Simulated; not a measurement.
# GaTe2Cu, PBE: a self-consistent calculation at fixed positions

Program: an electronic-structure code (development build), plane waves with its own PAW datasets. The cell is a slab in vacuum. It was generated, and needn't be a real material.

## Input

Lengths are in Å, energies in eV and positions fractional. Keys for the starting density, mixing and convergence are left out.

```yaml
crystal:
  lattice:
    - [3.916206, 0.0, 0.0]
    - [-1.60026, 11.008707, 0.0]
    - [0.0, 0.0, 18.86934779]
  atoms:
    - { symbol: Ga, position: [0.156697, 0.420702, 0.49038612] }
    - { symbol: Te, position: [0.085974, 0.187862, 0.51120737] }
    - { symbol: Te, position: [0.264137, 0.646921, 0.45046602] }
    - { symbol: Cu, position: [0.341071, 0.795252, 0.54953398] }
kpoints:
  mp_grid: { grid: [5, 2, 1], shift: [0.0, 0.5, 0.0] }
magnetization:
  spin_polarized: false
scf:
  occupations: { method: fermi_dirac }
  lower_state_search: "off"
hamiltonian:
  pseudopotentials: { kind: paw }
  xc: pbe
efield:
  axis: 3
  dipole_correction: true
basis:
  ecutwfc: 420
```

## Result

- Free energy: -24364.8981 eV per cell, -6091.2245 eV per atom (its zero depends on the PAW datasets)
- Energy extrapolated to zero smearing: -24364.8514 eV per cell
- Valence electrons: 64
- k-points at the start of the run: 5
- Spin: not polarised

Electrons near each atom are the smooth valence density's integral over a sphere (radii in Å: Ga 1.40, Te 1.40, Cu 1.40). The spheres may overlap, only waves up to 11 Å⁻¹ are summed, and the values aren't ionic charges.

| Atom | Electrons |
|---|---|
| Ga 1 | 11.73 |
| Te 2 | 13.96 |
| Te 3 | 14.06 |
| Cu 4 | 18.09 |

Long-wave Fourier components of the smooth valence density, as its integral over the cell times exp(-iG·r), in electrons:

| h k l | d, Å | Re | Im |
|---|---|---|---|
| 0 0 1 | 18.869 | -61.4 | 1.26 |
| 0 1 0 | 11.009 | -9.13 | 9.77 |
| 0 1 1 | 9.509 | 7.74 | -3.00 |
| 0 1 -1 | 9.509 | 9.86 | -13.8 |
| 0 0 2 | 9.435 | 54.2 | -2.55 |
| 0 1 2 | 7.164 | -5.77 | -5.43 |
| 0 1 -2 | 7.164 | -10.1 | 14.5 |
| 0 0 3 | 6.290 | -43.8 | 3.83 |
| 0 2 0 | 5.504 | -21.8 | -3.67 |
| 0 1 3 | 5.461 | 3.53 | 14.2 |
| 0 1 -3 | 5.461 | 9.92 | -12.1 |
| 0 2 1 | 5.284 | 15.2 | -1.10 |
| 0 2 -1 | 5.284 | 26.2 | 7.70 |
| 0 2 2 | 4.754 | -7.49 | 5.99 |

This state isn't known to be the ground state.
